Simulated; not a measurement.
# CuPt3, PBE: a self-consistent calculation at fixed positions

Program: an electronic-structure code (development build), plane waves with its own PAW datasets. The cell is a known structure type with other elements put in, at an estimated volume. It was generated, and needn't be a real material.

## Input

Lengths are in Å, energies in eV and positions fractional. Keys for the starting density, mixing and convergence are left out.

```yaml
crystal:
  lattice:
    - [0.0, 3.90204655, 0.0]
    - [3.90204655, 0.0, 0.0]
    - [1.95102277, 1.95102277, -3.9535891]
  atoms:
    - { symbol: Cu, position: [0.0, 0.0, 0.0], spin: 1, spin_axis: [1.0, 0.0, 0.0] }
    - { symbol: Pt, position: [0.5, 0.5, 0.0] }
    - { symbol: Pt, position: [0.75, 0.25, 0.5] }
    - { symbol: Pt, position: [0.25, 0.75, 0.5] }
kpoints:
  mp_grid: { grid: [5, 5, 5], shift: [0.0, 0.0, 0.5] }
magnetization:
  noncollinear: true
  spin_orbit: false
  spin_spiral: { q: [0.25, 0.0, 0.0] }
scf:
  occupations: { method: fermi_dirac }
hamiltonian:
  pseudopotentials: { kind: paw }
  xc: pbe
basis:
  ecutwfc: 420
```

## Result

- Free energy: -44194.6247 eV per cell, -11048.6562 eV per atom (its zero depends on the PAW datasets)
- Energy extrapolated to zero smearing: -44194.5486 eV per cell
- Valence electrons: 73
- k-points at the start of the run: 39
- Spin: spinor wavefunctions, with every site's spin moment under 0.01 μB

Electrons near each atom are the smooth valence density's integral over a sphere (radii in Å: Cu 1.40, Pt 1.40). The spheres may overlap, only waves up to 11 Å⁻¹ are summed, and the values aren't ionic charges.

| Atom | Electrons |
|---|---|
| Cu 1 | 18.60 |
| Pt 2 | 16.96 |
| Pt 3 | 16.98 |
| Pt 4 | 16.98 |

Long-wave Fourier components of the smooth valence density, as the integral over the cell of the density times exp(-iG·r), in electrons:

| h k l | d, Å | Re | Im |
|---|---|---|---|
| 0 0 1 | 3.954 | 2.85 | 0.00 |
| 0 1 0 | 3.499 | 3.21 | 0.00 |
| 0 1 1 | 3.499 | 3.21 | 0.00 |
| 1 0 0 | 3.499 | 3.22 | 0.00 |
| 1 0 1 | 3.499 | 3.21 | 0.00 |
| 1 1 1 | 2.759 | 4.01 | 0.00 |
| 1 -1 0 | 2.759 | 4.01 | 0.00 |
| 1 1 0 | 2.263 | 35.6 | 0.00 |
| 1 -1 1 | 2.263 | 35.6 | 0.00 |
| 1 -1 -1 | 2.263 | 35.6 | 0.00 |
| 1 1 2 | 2.263 | 35.6 | 0.00 |
| 0 1 2 | 2.184 | 4.78 | 0.00 |
| 0 1 -1 | 2.184 | 4.78 | 0.00 |
| 1 0 2 | 2.184 | 4.78 | 0.00 |

This state isn't known to be the ground state.
